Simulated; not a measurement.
# CoGe, PBE: a self-consistent calculation at fixed positions

Program: an electronic-structure code (development build), plane waves with its own PAW datasets. The cell is a known structure type with other elements put in, at an estimated volume. It was generated, and needn't be a real material.

## Input

Lengths are in Å, energies in eV and positions fractional. Keys for the starting density, mixing and convergence are left out.

```yaml
crystal:
  lattice:
    - [2.988655, 0.0, 0.0]
    - [0.0, 2.988655, 0.0]
    - [0.0, 0.0, 2.988655]
  atoms:
    - { symbol: Co, position: [0.5, 0.5, 0.5] }
    - { symbol: Ge, position: [0.0, 0.0, 0.0] }
kpoints:
  mp_grid: { grid: [6, 6, 6], shift: [0.0, 0.0, 0.0] }
magnetization:
  spin_polarized: false
scf:
  occupations: { method: fermi_dirac }
  lower_state_search: "off"
hamiltonian:
  pseudopotentials: { kind: paw }
  xc: pbe
basis:
  ecutwfc: 420
```

## Result

- Free energy: -9421.0838 eV per cell, -4710.5419 eV per atom (its zero depends on the PAW datasets)
- Energy extrapolated to zero smearing: -9421.0391 eV per cell
- Valence electrons: 31
- k-points at the start of the run: 20
- Spin: not polarised

Electrons near each atom are the smooth valence density's integral over a sphere (radii in Å: Co 1.39, Ge 1.40). The spheres may overlap, only waves up to 11 Å⁻¹ are summed, and the values aren't ionic charges.

| Atom | Electrons |
|---|---|
| Co 1 | 16.89 |
| Ge 2 | 13.22 |

Long-wave Fourier components of the smooth valence density, as its integral over the cell times exp(-iG·r), in electrons:

| h k l | d, Å | Re | Im |
|---|---|---|---|
| 0 0 1 | 2.989 | -2.99 | 0.00 |
| 0 1 0 | 2.989 | -2.99 | 0.00 |
| 1 0 0 | 2.989 | -2.99 | 0.00 |
| 0 1 1 | 2.113 | 17.6 | 0.00 |
| 0 1 -1 | 2.113 | 17.6 | 0.00 |
| 1 0 1 | 2.113 | 17.6 | 0.00 |
| 1 0 -1 | 2.113 | 17.6 | 0.00 |
| 1 1 0 | 2.113 | 17.6 | 0.00 |
| 1 -1 0 | 2.113 | 17.6 | 0.00 |
| 1 1 1 | 1.726 | -1.91 | 0.00 |
| 1 1 -1 | 1.726 | -1.91 | 0.00 |
| 1 -1 1 | 1.726 | -1.91 | 0.00 |
| 1 -1 -1 | 1.726 | -1.91 | 0.00 |
| 0 0 2 | 1.494 | 12.7 | 0.00 |

This state isn't known to be the ground state.
